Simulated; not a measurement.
# HGa, a composed functional: a self-consistent calculation at fixed positions

Program: an electronic-structure code (development build), plane waves with its own PAW datasets. The cell is a known structure type with other elements put in, at an estimated volume. It was generated, and needn't be a real material.

## Input

Lengths are in Å, energies in eV and positions fractional. Keys for the starting density, mixing and convergence are left out.

```yaml
crystal:
  lattice:
    - [0.0, 2.312553, 2.312553]
    - [2.312553, 0.0, 2.312553]
    - [2.312553, 2.312553, 0.0]
  atoms:
    - { symbol: H, position: [0.0, 0.0, 0.0] }
    - { symbol: Ga, position: [0.5, 0.5, 0.5] }
kpoints:
  mp_grid: { grid: [7, 7, 7], shift: [0.0, 0.0, 0.0] }
magnetization:
  spin_polarized: false
scf:
  occupations: { method: methfessel_paxton, width: 0.1965 }
  lower_state_search: "off"
hamiltonian:
  pseudopotentials: { kind: paw }
  xc: { exchange: r2scan, correlation: pbe }
basis:
  ecutwfc: 500
```

## Result

- Free energy: -3804.3955 eV per cell, -1902.1977 eV per atom (its zero depends on the PAW datasets)
- Energy extrapolated to zero smearing: -3804.3957 eV per cell
- Valence electrons: 14
- k-points at the start of the run: 20
- Spin: not polarised

Electrons near each atom are the smooth valence density's integral over a sphere (radii in Å: H 0.66, Ga 1.40). The spheres may overlap, only waves up to 11 Å⁻¹ are summed, and the values aren't ionic charges.

| Atom | Electrons |
|---|---|
| H 1 | 0.58 |
| Ga 2 | 11.65 |

Long-wave Fourier components of the smooth valence density, as its integral over the cell times exp(-iG·r), in electrons:

| h k l | d, Å | Re | Im |
|---|---|---|---|
| 0 0 1 | 2.670 | -7.85 | 0.00 |
| 0 1 0 | 2.670 | -7.85 | 0.00 |
| 1 0 0 | 2.670 | -7.85 | 0.00 |
| 1 1 1 | 2.670 | -7.85 | 0.00 |
| 0 1 1 | 2.313 | 8.26 | 0.00 |
| 1 0 1 | 2.313 | 8.26 | 0.00 |
| 1 1 0 | 2.313 | 8.26 | 0.00 |
| 0 1 -1 | 1.635 | 6.14 | 0.00 |
| 1 0 -1 | 1.635 | 6.14 | 0.00 |
| 1 1 2 | 1.635 | 6.14 | 0.00 |
| 1 -1 0 | 1.635 | 6.14 | 0.00 |
| 1 2 1 | 1.635 | 6.14 | 0.00 |
| 2 1 1 | 1.635 | 6.14 | 0.00 |
| 0 1 2 | 1.395 | -4.83 | 0.00 |

This state isn't known to be the ground state.
